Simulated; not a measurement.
# S6Bi4In2, r2SCAN: a self-consistent calculation at fixed positions

Program: an electronic-structure code (development build), plane waves with its own PAW datasets. The cell is a slab in vacuum. It was generated, and needn't be a real material.

## Input

Lengths are in Å, energies in eV and positions fractional. Keys for the starting density, mixing and convergence are left out.

```yaml
crystal:
  lattice:
    - [7.665699, 0.0, 0.0]
    - [0.291864, -11.959554, 0.0]
    - [0.0, 0.0, 20.28155924]
  atoms:
    - { symbol: S, position: [0.001889, 0.14241, 0.49616001] }
    - { symbol: S, position: [0.021116, 0.810371, 0.46843515] }
    - { symbol: Bi, position: [0.764675, 0.959583, 0.58090007] }
    - { symbol: Bi, position: [0.267644, 0.937137, 0.57877493] }
    - { symbol: Bi, position: [0.803222, 0.628042, 0.54949435] }
    - { symbol: Bi, position: [0.208243, 0.323602, 0.41909993] }
    - { symbol: In, position: [0.72673, 0.262511, 0.51536196] }
    - { symbol: In, position: [0.291209, 0.683029, 0.45463321] }
    - { symbol: S, position: [0.479488, 0.147185, 0.49953523] }
    - { symbol: S, position: [0.537112, 0.803168, 0.46866854] }
    - { symbol: S, position: [0.715818, 0.422016, 0.42886261] }
    - { symbol: S, position: [0.303834, 0.528735, 0.53799532] }
kpoints:
  mp_grid: { grid: [3, 2, 1], shift: [0.0, 0.5, 0.0] }
magnetization:
  spin_polarized: false
scf:
  occupations: { method: fermi_dirac, width: 0.1305 }
  lower_state_search: "off"
hamiltonian:
  pseudopotentials: { kind: paw }
  xc: r2scan
efield:
  axis: 3
  dipole_correction: true
basis:
  ecutwfc: 500
```

## Result

- Free energy: -66294.5039 eV per cell, -5524.5420 eV per atom (its zero depends on the PAW datasets)
- Energy extrapolated to zero smearing: -66294.2123 eV per cell
- Valence electrons: 122
- k-points at the start of the run: 3
- Spin: not polarised

Electrons near each atom are the smooth valence density's integral over a sphere (radii in Å: S 1.32, Bi 1.40, In 1.40). The spheres may overlap, only waves up to 11 Å⁻¹ are summed, and the values aren't ionic charges.

| Atom | Electrons |
|---|---|
| S 1 | 5.04 |
| S 2 | 5.02 |
| Bi 3 | 12.56 |
| Bi 4 | 12.49 |
| Bi 5 | 12.46 |
| Bi 6 | 12.46 |
| In 7 | 11.37 |
| In 8 | 11.40 |
| S 9 | 5.10 |
| S 10 | 5.09 |
| S 11 | 5.00 |
| S 12 | 5.04 |

Long-wave Fourier components of the smooth valence density, as its integral over the cell times exp(-iG·r), in electrons:

| h k l | d, Å | Re | Im |
|---|---|---|---|
| 0 0 1 | 20.282 | -112 | 5.42 |
| 0 1 0 | 11.960 | 5.09 | 5.58 |
| 0 1 1 | 10.302 | -12.3 | 8.89 |
| 0 1 -1 | 10.302 | 4.81 | -19.0 |
| 0 0 2 | 10.141 | 86.2 | -9.02 |
| 0 1 2 | 7.735 | 13.9 | -19.2 |
| 0 1 -2 | 7.735 | -13.2 | 26.4 |
| 1 0 0 | 7.663 | 0.00 | 0.15 |
| 1 0 1 | 7.169 | -10.1 | -0.81 |
| 1 0 -1 | 7.169 | 10.7 | -1.17 |
| 0 0 3 | 6.761 | -52.4 | 9.88 |
| 1 1 0 | 6.525 | 4.96 | 0.59 |
| 1 -1 0 | 6.382 | -5.22 | 2.34 |
| 1 1 1 | 6.212 | -5.95 | -0.33 |

This state isn't known to be the ground state.
